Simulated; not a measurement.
# Mg4In4, PBE: a self-consistent calculation at fixed positions

Program: an electronic-structure code (development build), plane waves with its own PAW datasets. The cell is a slab in vacuum. It was generated, and needn't be a real material.

## Input

Lengths are in Å, energies in eV and positions fractional. Keys for the starting density, mixing and convergence are left out.

```yaml
crystal:
  lattice:
    - [4.462743, 0.0, 0.0]
    - [0.296971, -4.566335, 0.0]
    - [0.0, 0.0, 19.078194]
  atoms:
    - { symbol: Mg, position: [0.523054, 0.559939, 0.065563] }
    - { symbol: Mg, position: [0.531551, 0.578285, 0.327737] }
    - { symbol: Mg, position: [0.513914, 0.055021, 0.182663] }
    - { symbol: Mg, position: [0.515706, 0.051966, 0.448881] }
    - { symbol: In, position: [0.008244, 0.989075, 0.057607] }
    - { symbol: In, position: [0.976217, 0.08679, 0.321402] }
    - { symbol: In, position: [0.014981, 0.531771, 0.184082] }
    - { symbol: In, position: [0.000446, 0.613324, 0.449425] }
kpoints:
  mp_grid: { grid: [4, 4, 1], shift: [0.5, 0.0, 0.0] }
magnetization:
  spin_polarized: false
scf:
  occupations: { method: fermi_dirac }
  lower_state_search: "off"
hamiltonian:
  pseudopotentials: { kind: paw }
  xc: pbe
basis:
  ecutwfc: 420
```

## Result

- Free energy: -30085.5704 eV per cell, -3760.6963 eV per atom (its zero depends on the PAW datasets)
- Energy extrapolated to zero smearing: -30085.5051 eV per cell
- Valence electrons: 92
- k-points at the start of the run: 8
- Spin: not polarised

Electrons near each atom are the smooth valence density's integral over a sphere (radii in Å: Mg 1.40, In 1.40). The spheres may overlap, only waves up to 11 Å⁻¹ are summed, and the values aren't ionic charges.

| Atom | Electrons |
|---|---|
| Mg 1 | 8.79 |
| Mg 2 | 8.79 |
| Mg 3 | 8.79 |
| Mg 4 | 8.77 |
| In 5 | 11.39 |
| In 6 | 11.40 |
| In 7 | 11.42 |
| In 8 | 11.39 |

Long-wave Fourier components of the smooth valence density, as the integral over the cell of the density times exp(-iG·r), in electrons:

| h k l | d, Å | Re | Im |
|---|---|---|---|
| 0 0 1 | 19.078 | -1.49 | -56.5 |
| 0 0 2 | 9.539 | 5.50 | -0.81 |
| 0 0 3 | 6.359 | -2.78 | -25.3 |
| 0 0 4 | 4.769 | -1.46 | 0.10 |
| 0 1 0 | 4.566 | 1.78 | 5.54 |
| 1 0 0 | 4.453 | 6.91 | 4.35 |
| 0 1 1 | 4.441 | 1.74 | -0.17 |
| 0 1 -1 | 4.441 | 0.35 | -0.27 |
| 1 0 1 | 4.337 | 3.36 | -5.41 |
| 1 0 -1 | 4.337 | -2.81 | 2.20 |
| 0 1 2 | 4.119 | 3.07 | 8.20 |
| 0 1 -2 | 4.119 | 1.98 | 5.70 |
| 1 0 2 | 4.035 | -1.97 | -0.36 |
| 1 0 -2 | 4.035 | 2.94 | -0.83 |

This state isn't known to be the ground state.
